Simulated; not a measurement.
# Ag4In6, r2SCAN: a self-consistent calculation at fixed positions

Program: an electronic-structure code (development build), plane waves with its own PAW datasets. The system is an isolated atom, molecule or cluster in a periodic box.

## Input

Lengths are in Å, energies in eV and positions fractional. Keys for the starting density, mixing and convergence are left out.

```yaml
crystal:
  lattice:
    - [15.829137, 0.0, 0.0]
    - [0.0, 15.746985, 0.0]
    - [0.0, 0.0, 16.212787]
  atoms:
    - { symbol: Ag, position: [0.607774149, 0.382732469, 0.366688044] }
    - { symbol: Ag, position: [0.532777712, 0.537230123, 0.335093467] }
    - { symbol: In, position: [0.343215123, 0.383022414, 0.501895779] }
    - { symbol: In, position: [0.508429885, 0.464676016, 0.49595146] }
    - { symbol: In, position: [0.418117435, 0.45776317, 0.664906533] }
    - { symbol: In, position: [0.656784877, 0.34500566, 0.528116067] }
    - { symbol: In, position: [0.435216957, 0.387339728, 0.336127564] }
    - { symbol: Ag, position: [0.591488097, 0.442070836, 0.653853982] }
    - { symbol: Ag, position: [0.515832291, 0.60040994, 0.619229676] }
    - { symbol: In, position: [0.505740964, 0.65499434, 0.458844072] }
kpoints:
  mp_grid: { grid: [1, 1, 1], shift: [0.0, 0.0, 0.0] }
magnetization:
  spin_polarized: false
scf:
  occupations: { method: fermi_dirac }
  lower_state_search: "off"
hamiltonian:
  pseudopotentials: { kind: paw }
  xc: r2scan
basis:
  ecutwfc: 500
```

## Result

- Free energy: -64077.8116 eV per cell, -6407.7812 eV per atom (its zero depends on the PAW datasets)
- Energy extrapolated to zero smearing: -64077.7536 eV per cell
- Valence electrons: 154
- k-points at the start of the run: 1
- Spin: not polarised

Electrons near each atom are the smooth valence density's integral over a sphere (radii in Å: Ag 1.40, In 1.40). The spheres may overlap, only waves up to 11 Å⁻¹ are summed, and the values aren't ionic charges.

| Atom | Electrons |
|---|---|
| Ag 1 | 18.02 |
| Ag 2 | 18.02 |
| In 3 | 11.35 |
| In 4 | 11.50 |
| In 5 | 11.36 |
| In 6 | 11.35 |
| In 7 | 11.37 |
| Ag 8 | 18.02 |
| Ag 9 | 18.01 |
| In 10 | 11.35 |

Long-wave Fourier components of the smooth valence density, as its integral over the cell times exp(-iG·r), in electrons:

| h k l | d, Å | Re | Im |
|---|---|---|---|
| 0 0 1 | 16.213 | -109 | -3.00 |
| 1 0 0 | 15.829 | -129 | 17.4 |
| 0 1 0 | 15.747 | -122 | -26.8 |
| 1 0 1 | 11.326 | 92.0 | -8.25 |
| 1 0 -1 | 11.326 | 88.4 | -15.5 |
| 0 1 1 | 11.296 | 77.5 | 18.7 |
| 0 1 -1 | 11.296 | 91.9 | 19.1 |
| 1 1 0 | 11.164 | 110 | 0.73 |
| 1 -1 0 | 11.164 | 98.3 | -25.5 |
| 1 1 1 | 9.195 | -70.9 | -0.48 |
| 1 1 -1 | 9.195 | -80.5 | 1.04 |
| 1 -1 1 | 9.195 | -74.7 | 14.6 |
| 1 -1 -1 | 9.195 | -58.0 | 16.3 |
| 0 0 2 | 8.106 | 18.5 | 1.06 |

This state isn't known to be the ground state.
